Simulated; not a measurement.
# CaHgO2, r2SCAN: a self-consistent calculation at fixed positions

Program: an electronic-structure code (development build), plane waves with its own PAW datasets. The cell is a known structure type with other elements put in, at an estimated volume. It was generated, and needn't be a real material.

## Input

Lengths are in Å, energies in eV and positions fractional. Keys for the starting density, mixing and convergence are left out.

```yaml
crystal:
  lattice:
    - [4.250313, 0.0, 0.0]
    - [0.0, 4.250313, 0.0]
    - [0.0, 0.0, 3.664282]
  atoms:
    - { symbol: Ca, position: [0.5, 0.5, 0.5] }
    - { symbol: Hg, position: [0.0, 0.0, 0.0] }
    - { symbol: O, position: [0.5, 0.0, 0.0] }
    - { symbol: O, position: [0.0, 0.5, 0.0] }
kpoints:
  mp_grid: { grid: [4, 4, 5], shift: [0.5, 0.5, 0.5] }
magnetization:
  spin_polarized: false
scf:
  occupations: { method: gaussian, width: 0.0217 }
  lower_state_search: "off"
hamiltonian:
  pseudopotentials: { kind: paw }
  xc: r2scan
basis:
  ecutwfc: 500
```

## Result

- Free energy: -16786.8192 eV per cell, -4196.7048 eV per atom (its zero depends on the PAW datasets)
- Energy extrapolated to zero smearing: -16786.8183 eV per cell
- Valence electrons: 42
- k-points at the start of the run: 9
- Spin: not polarised

Electrons near each atom are the smooth valence density's integral over a sphere (radii in Å: Ca 1.40, Hg 1.40, O 0.95). The spheres may overlap, only waves up to 11 Å⁻¹ are summed, and the values aren't ionic charges.

| Atom | Electrons |
|---|---|
| Ca 1 | 8.24 |
| Hg 2 | 18.82 |
| O 3 | 5.62 |
| O 4 | 5.62 |

Long-wave Fourier components of the smooth valence density, as the integral over the cell of the density times exp(-iG·r), in electrons:

| h k l | d, Å | Re | Im |
|---|---|---|---|
| 0 1 0 | 4.250 | 8.46 | 0.00 |
| 1 0 0 | 4.250 | 8.46 | 0.00 |
| 0 0 1 | 3.664 | 18.0 | 0.00 |
| 1 1 0 | 3.005 | 9.00 | 0.00 |
| 1 -1 0 | 3.005 | 9.00 | 0.00 |
| 0 1 1 | 2.775 | 16.8 | 0.00 |
| 0 1 -1 | 2.775 | 16.8 | 0.00 |
| 1 0 1 | 2.775 | 16.8 | 0.00 |
| 1 0 -1 | 2.775 | 16.8 | 0.00 |
| 1 1 1 | 2.324 | -1.93 | 0.00 |
| 1 1 -1 | 2.324 | -1.93 | 0.00 |
| 1 -1 1 | 2.324 | -1.93 | 0.00 |
| 1 -1 -1 | 2.324 | -1.93 | 0.00 |
| 0 2 0 | 2.125 | 19.1 | 0.00 |

This state isn't known to be the ground state.
